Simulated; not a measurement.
# F4Cu4O4H4, a composed functional: a self-consistent calculation at fixed positions

Program: an electronic-structure code (development build), plane waves with its own PAW datasets. The cell matches entry 8103809 of the Crystallography Open Database, at 1.002 times its volume per atom.

## Input

Lengths are in Å, energies in eV and positions fractional. Keys for the starting density, mixing and convergence are left out.

```yaml
crystal:
  lattice:
    - [5.30364186, 0.0, 0.0]
    - [0.0, 6.37917761, 0.0]
    - [-1.97539399, 0.0, 4.67641943]
  atoms:
    - { symbol: F, position: [0.3721, 0.38357, 0.7381] }
    - { symbol: F, position: [0.1279, 0.88357, 0.2619] }
    - { symbol: F, position: [0.6279, 0.61643, 0.2619] }
    - { symbol: F, position: [0.8721, 0.11643, 0.7381] }
    - { symbol: Cu, position: [0.25725, 0.1225, 0.99112] }
    - { symbol: Cu, position: [0.24275, 0.6225, 0.00888] }
    - { symbol: Cu, position: [0.74275, 0.8775, 0.00888] }
    - { symbol: Cu, position: [0.75725, 0.3775, 0.99112] }
    - { symbol: O, position: [0.1611, 0.36452, 0.1783] }
    - { symbol: O, position: [0.3389, 0.86452, 0.8217] }
    - { symbol: O, position: [0.8389, 0.63548, 0.8217] }
    - { symbol: O, position: [0.6611, 0.13548, 0.1783] }
    - { symbol: H, position: [0.198, 0.369, 0.337] }
    - { symbol: H, position: [0.302, 0.869, 0.663] }
    - { symbol: H, position: [0.802, 0.631, 0.663] }
    - { symbol: H, position: [0.698, 0.131, 0.337] }
kpoints:
  mp_grid: { grid: [4, 3, 4], shift: [0.0, 0.0, 0.5] }
magnetization:
  spin_polarized: false
scf:
  occupations: { method: fermi_dirac, width: 0.0575 }
  lower_state_search: "off"
hamiltonian:
  pseudopotentials: { kind: paw }
  xc:
    exchange: { pbe: { weight: 1.0, kappa: 0.496, mu: 0.1534 } }
    correlation: pbe
basis:
  ecutwfc: 420
```

## Result

- Free energy: -31871.7742 eV per cell, -1991.9859 eV per atom (its zero depends on the PAW datasets)
- Energy extrapolated to zero smearing: -31871.7127 eV per cell
- Valence electrons: 132
- k-points at the start of the run: 16
- Spin: not polarised

Electrons near each atom are the smooth valence density's integral over a sphere (radii in Å: F 0.96, Cu 1.40, O 0.95, H 0.66). The spheres may overlap, only waves up to 11 Å⁻¹ are summed, and the values aren't ionic charges.

| Atom | Electrons |
|---|---|
| F 1 | 6.66 |
| F 2 | 6.66 |
| F 3 | 6.66 |
| F 4 | 6.66 |
| Cu 5 | 18.91 |
| Cu 6 | 18.91 |
| Cu 7 | 18.91 |
| Cu 8 | 18.91 |
| O 9 | 6.06 |
| O 10 | 6.06 |
| O 11 | 6.06 |
| O 12 | 6.06 |
| H 13 | 1.81 |
| H 14 | 1.81 |
| H 15 | 1.81 |
| H 16 | 1.81 |

Long-wave Fourier components of the smooth valence density, as its integral over the cell times exp(-iG·r), in electrons:

| h k l | d, Å | Re | Im |
|---|---|---|---|
| 0 0 1 | 4.676 | 72.5 | 0.00 |
| 1 1 0 | 3.879 | 2.90 | 0.00 |
| 1 -1 0 | 3.879 | 2.90 | 0.00 |
| 0 1 1 | 3.772 | 3.37 | 0.00 |
| 0 1 -1 | 3.772 | -3.37 | 0.00 |
| 1 1 -1 | 3.578 | -6.68 | 0.00 |
| 1 -1 -1 | 3.578 | -6.68 | 0.00 |
| 0 2 0 | 3.190 | 1.69 | 0.00 |
| 1 2 0 | 2.671 | -24.4 | 0.00 |
| 1 -2 0 | 2.671 | 24.4 | 0.00 |
| 0 2 1 | 2.635 | 0.69 | 0.00 |
| 0 2 -1 | 2.635 | 0.69 | 0.00 |
| 2 0 -1 | 2.624 | -21.6 | 0.00 |
| 1 1 1 | 2.615 | -4.34 | 0.00 |

This state isn't known to be the ground state.
